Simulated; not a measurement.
# Mn2Br4, r2SCAN0: a self-consistent calculation at fixed positions

Program: an electronic-structure code (development build), plane waves with its own PAW datasets. The cell is strained, with displaced atoms. It was generated, and needn't be a real material.

## Input

Lengths are in Å, energies in eV and positions fractional. Keys for the starting density, mixing and convergence are left out.

```yaml
crystal:
  lattice:
    - [5.765149, 3.328827, -0.001875]
    - [-1.922735, 3.330591, -0.000396]
    - [3.842744, -0.002315, 6.228238]
  atoms:
    - { symbol: Mn, position: [0.007492, 0.056069, 0.003808], spin: 4.5 }
    - { symbol: Mn, position: [0.491363, 0.515952, 0.007979], spin: 4.5 }
    - { symbol: Br, position: [0.05482, 0.635262, 0.2457] }
    - { symbol: Br, position: [0.542144, 0.158507, 0.259779] }
    - { symbol: Br, position: [0.44826, 0.858582, 0.753621] }
    - { symbol: Br, position: [0.929254, 0.399475, 0.757] }
kpoints:
  mp_grid: { grid: [2, 3, 2], shift: [0, 0, 0] }
magnetization:
  spin_polarized: true
scf:
  occupations: { method: cold, width: 0.2168 }
hamiltonian:
  pseudopotentials: { kind: paw }
  xc: r2scan0
basis:
  ecutwfc: 500
```

## Result

The hybrid ran on the mesh above. Its free energy and density were then corrected to a 3×5×3 mesh, by adding the change that an r2SCAN run showed between the two meshes.

- Free energy: -18983.3294 eV per cell, -3163.8882 eV per atom (its zero depends on the PAW datasets)
- Valence electrons: 58
- k-points at the start of the run: 8
- Spin: collinear
- Total spin moment of the cell: about 10.0 μB

Electrons near each atom are the smooth valence density's integral over a sphere (radii in Å: Mn 1.40, Br 1.40). The spheres may overlap, only waves up to 11 Å⁻¹ are summed, and the values aren't ionic charges. The spin moments are the program's own, from other spheres that don't overlap.

| Atom | Electrons | Spin moment, μB |
|---|---|---|
| Mn 1 | 13.72 | 4.56 |
| Mn 2 | 13.79 | 4.55 |
| Br 3 | 6.19 | 0.07 |
| Br 4 | 6.14 | 0.07 |
| Br 5 | 6.16 | 0.07 |
| Br 6 | 6.15 | 0.06 |

Long-wave Fourier components of the smooth valence density, as its integral over the cell times exp(-iG·r), in electrons:

| h k l | d, Å | Re | Im |
|---|---|---|---|
| 0 0 1 | 6.229 | 26.8 | -0.97 |
| 1 0 0 | 5.873 | -0.42 | -1.13 |
| 1 0 1 | 5.870 | -0.51 | -1.16 |
| 0 1 -1 | 3.675 | 0.18 | -2.62 |
| 0 1 0 | 3.674 | -1.80 | -2.42 |
| 1 0 -1 | 3.524 | 1.11 | -1.41 |
| 1 0 2 | 3.522 | -0.08 | -1.19 |
| 1 1 0 | 3.330 | 15.7 | -4.51 |
| 1 -1 1 | 3.330 | 14.7 | 3.59 |
| 2 0 1 | 3.329 | 13.0 | -1.15 |
| 0 0 2 | 3.115 | 8.74 | -0.94 |
| 1 1 -1 | 2.937 | 9.30 | -3.56 |
| 1 -1 0 | 2.937 | 10.1 | 3.44 |
| 1 -1 2 | 2.937 | 29.4 | 3.85 |

This state isn't known to be the ground state.
